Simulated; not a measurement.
# Sr2Ti2O6, RPBE: a self-consistent calculation at fixed positions

Program: an electronic-structure code (development build), plane waves with its own PAW datasets. The cell is strained, with displaced atoms. It was generated, and needn't be a real material.

## Input

Lengths are in Å, energies in eV and positions fractional. Keys for the starting density, mixing and convergence are left out.

```yaml
crystal:
  lattice:
    - [7.797271, -0.037678, 0.002066]
    - [-0.018839, 3.888976, -0.018291]
    - [0.001033, -0.018291, 3.857135]
  atoms:
    - { symbol: Sr, position: [0.000661, 0.014862, 0.022634] }
    - { symbol: Sr, position: [0.499904, 0.015669, 0.011884] }
    - { symbol: Ti, position: [0.257931, 0.515601, 0.491862], spin: 1.0 }
    - { symbol: Ti, position: [0.746257, 0.458417, 0.484794], spin: 1.0 }
    - { symbol: O, position: [0.006138, 0.505823, 0.501316] }
    - { symbol: O, position: [0.493908, 0.469671, 0.500756] }
    - { symbol: O, position: [0.261021, 0.008873, 0.521567] }
    - { symbol: O, position: [0.745702, 0.014453, 0.485468] }
    - { symbol: O, position: [0.252147, 0.510995, 0.011759] }
    - { symbol: O, position: [0.728219, 0.507285, 0.994375] }
kpoints:
  mp_grid: { grid: [3, 5, 5], shift: [0.5, 0.0, 0.5] }
magnetization:
  spin_polarized: true
scf:
  occupations: { method: fermi_dirac }
hamiltonian:
  pseudopotentials: { kind: paw }
  xc: rpbe
total_charge: 1
basis:
  ecutwfc: 420
```

## Result

- Free energy: -15550.5606 eV per cell, -1555.0561 eV per atom (its zero depends on the PAW datasets)
- Energy extrapolated to zero smearing: -15550.4887 eV per cell
- Valence electrons: 79
- k-points at the start of the run: 38
- Spin: collinear, with every site's spin moment under 0.01 μB

Electrons near each atom are the smooth valence density's integral over a sphere (radii in Å: Sr 1.40, Ti 1.40, O 0.95). The spheres may overlap, only waves up to 11 Å⁻¹ are summed, and the values aren't ionic charges.

| Atom | Electrons |
|---|---|
| Sr 1 | 8.02 |
| Sr 2 | 8.07 |
| Ti 3 | 12.31 |
| Ti 4 | 12.27 |
| O 5 | 5.67 |
| O 6 | 5.73 |
| O 7 | 5.69 |
| O 8 | 5.76 |
| O 9 | 5.71 |
| O 10 | 5.71 |

Long-wave Fourier components of the smooth valence density, as its integral over the cell times exp(-iG·r), in electrons:

| h k l | d, Å | Re | Im |
|---|---|---|---|
| 1 0 0 | 7.797 | -2.24 | -0.52 |
| 2 0 0 | 3.898 | -14.9 | -0.42 |
| 0 1 0 | 3.889 | -14.8 | -3.50 |
| 0 0 1 | 3.857 | -15.1 | -2.47 |
| 1 -1 0 | 3.493 | -2.41 | -0.55 |
| 1 1 0 | 3.466 | 3.85 | 1.75 |
| 1 0 1 | 3.458 | 1.16 | -0.05 |
| 1 0 -1 | 3.457 | -0.69 | 0.67 |
| 2 -1 0 | 2.767 | 13.0 | 1.22 |
| 0 1 -1 | 2.752 | 13.1 | 1.69 |
| 2 0 1 | 2.743 | 13.1 | -1.63 |
| 2 0 -1 | 2.741 | 13.2 | -1.91 |
| 2 1 0 | 2.740 | 12.8 | 0.80 |
| 0 1 1 | 2.726 | 12.5 | 2.42 |

This state isn't known to be the ground state.
